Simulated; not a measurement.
# NSc, PBE: a self-consistent calculation at fixed positions

Program: an electronic-structure code (development build), plane waves with its own PAW datasets. The cell is a known structure type with other elements put in, then strained and with its atoms displaced. It was generated, and needn't be a real material.

## Input

Lengths are in Å, energies in eV and positions fractional. Keys for the starting density, mixing and convergence are left out.

```yaml
crystal:
  lattice:
    - [-0.089517, 2.437955, 2.505236]
    - [2.442569, -0.046617, 2.462336]
    - [2.426772, 2.379258, -0.030819]
  atoms:
    - { symbol: "N", position: [0.511873, 0.500923, 0.461205] }
    - { symbol: Sc, position: [0.991864, 0.985698, 0.998296] }
kpoints:
  mp_grid: { grid: [6, 6, 6], shift: [0.5, 0.0, 0.0] }
magnetization:
  spin_polarized: false
scf:
  occupations: { method: fermi_dirac }
  lower_state_search: "off"
hamiltonian:
  pseudopotentials: { kind: paw }
  xc: pbe
basis:
  ecutwfc: 420
```

## Result

- Free energy: -2522.7351 eV per cell, -1261.3676 eV per atom (its zero depends on the PAW datasets)
- Energy extrapolated to zero smearing: -2522.7347 eV per cell
- Valence electrons: 16
- k-points at the start of the run: 108
- Spin: not polarised

Electrons near each atom are the smooth valence density's integral over a sphere (radii in Å: N 1.02, Sc 1.40). The spheres may overlap, only waves up to 11 Å⁻¹ are summed, and the values aren't ionic charges.

| Atom | Electrons |
|---|---|
| N 1 | 4.67 |
| Sc 2 | 9.38 |

Long-wave Fourier components of the smooth valence density, as the integral over the cell of the density times exp(-iG·r), in electrons:

| h k l | d, Å | Re | Im |
|---|---|---|---|
| 1 0 0 | 2.925 | 2.72 | 0.58 |
| 0 1 0 | 2.860 | 2.66 | 0.56 |
| 0 0 1 | 2.833 | 2.77 | -0.75 |
| 1 1 1 | 2.787 | 2.62 | 0.36 |
| 1 1 0 | 2.498 | 8.11 | 0.50 |
| 0 1 1 | 2.477 | 7.98 | 1.20 |
| 1 0 1 | 2.430 | 7.84 | 0.79 |
| 1 0 -1 | 1.786 | 4.88 | -0.35 |
| 1 -1 0 | 1.773 | 4.87 | -0.23 |
| 2 1 1 | 1.746 | 4.65 | 0.79 |
| 0 1 -1 | 1.739 | 4.64 | -0.10 |
| 1 2 1 | 1.734 | 4.56 | 1.00 |
| 1 1 2 | 1.699 | 4.32 | 1.04 |
| 1 -1 -1 | 1.523 | 1.56 | 0.18 |

This state isn't known to be the ground state.
